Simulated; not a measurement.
# Si4Re4La2, PBE: a self-consistent calculation at fixed positions

Program: an electronic-structure code (development build), plane waves with its own PAW datasets. The cell is strained, with displaced atoms. It was generated, and needn't be a real material.

## Input

Lengths are in Å, energies in eV and positions fractional. Keys for the starting density, mixing and convergence are left out.

```yaml
crystal:
  lattice:
    - [0.059126, 4.075133, 0.123499]
    - [4.233361, 0.060419, -0.002776]
    - [2.153137, 1.754377, -10.511827]
  atoms:
    - { symbol: Si, position: [0.626282, 0.353831, 0.294862] }
    - { symbol: Si, position: [0.452606, 0.615995, 0.710522] }
    - { symbol: Re, position: [0.970422, 0.676843, 0.591733] }
    - { symbol: Re, position: [0.054691, 0.273147, 0.425718] }
    - { symbol: Re, position: [0.435475, 0.252127, 0.562229] }
    - { symbol: Re, position: [0.593842, 0.741369, 0.428611] }
    - { symbol: La, position: [0.15246, 0.879584, 0.158287] }
    - { symbol: La, position: [0.794186, 0.035051, 0.844307] }
    - { symbol: Si, position: [0.742522, 0.448981, 0.061179] }
    - { symbol: Si, position: [0.329223, 0.542955, 0.94729] }
kpoints:
  mp_grid: { grid: [5, 4, 2], shift: [0.5, 0.5, 0.5] }
magnetization:
  spin_polarized: false
scf:
  occupations: { method: fermi_dirac }
  lower_state_search: "off"
hamiltonian:
  pseudopotentials: { kind: paw }
  xc: pbe
basis:
  ecutwfc: 420
```

## Result

- Free energy: -58516.9984 eV per cell, -5851.6998 eV per atom (its zero depends on the PAW datasets)
- Energy extrapolated to zero smearing: -58516.9005 eV per cell
- Valence electrons: 98
- k-points at the start of the run: 20
- Spin: not polarised

Electrons near each atom are the smooth valence density's integral over a sphere (radii in Å: Si 1.40, Re 1.40, La 1.40). The spheres may overlap, only waves up to 11 Å⁻¹ are summed, and the values aren't ionic charges.

| Atom | Electrons |
|---|---|
| Si 1 | 3.92 |
| Si 2 | 3.96 |
| Re 3 | 14.02 |
| Re 4 | 14.14 |
| Re 5 | 14.30 |
| Re 6 | 14.12 |
| La 7 | 8.32 |
| La 8 | 8.34 |
| Si 9 | 3.67 |
| Si 10 | 3.67 |

Long-wave Fourier components of the smooth valence density, as its integral over the cell times exp(-iG·r), in electrons:

| h k l | d, Å | Re | Im |
|---|---|---|---|
| 0 0 1 | 10.558 | -34.6 | 0.36 |
| 0 0 2 | 5.279 | 21.8 | -0.37 |
| 0 1 1 | 4.152 | 9.07 | 2.66 |
| 0 1 0 | 4.147 | -3.31 | 1.61 |
| 1 0 0 | 4.040 | 2.65 | 2.12 |
| 1 0 1 | 3.951 | -2.34 | -0.43 |
| 0 1 2 | 3.631 | -0.75 | -0.02 |
| 0 1 -1 | 3.623 | 8.06 | 3.60 |
| 1 0 -1 | 3.618 | 5.42 | 1.37 |
| 0 0 3 | 3.519 | -12.1 | -0.48 |
| 1 0 2 | 3.434 | -11.7 | -4.21 |
| 1 0 -2 | 3.022 | 6.04 | 1.56 |
| 0 1 3 | 2.993 | -7.51 | 0.45 |
| 0 1 -2 | 2.985 | -10.2 | -6.45 |

This state isn't known to be the ground state.
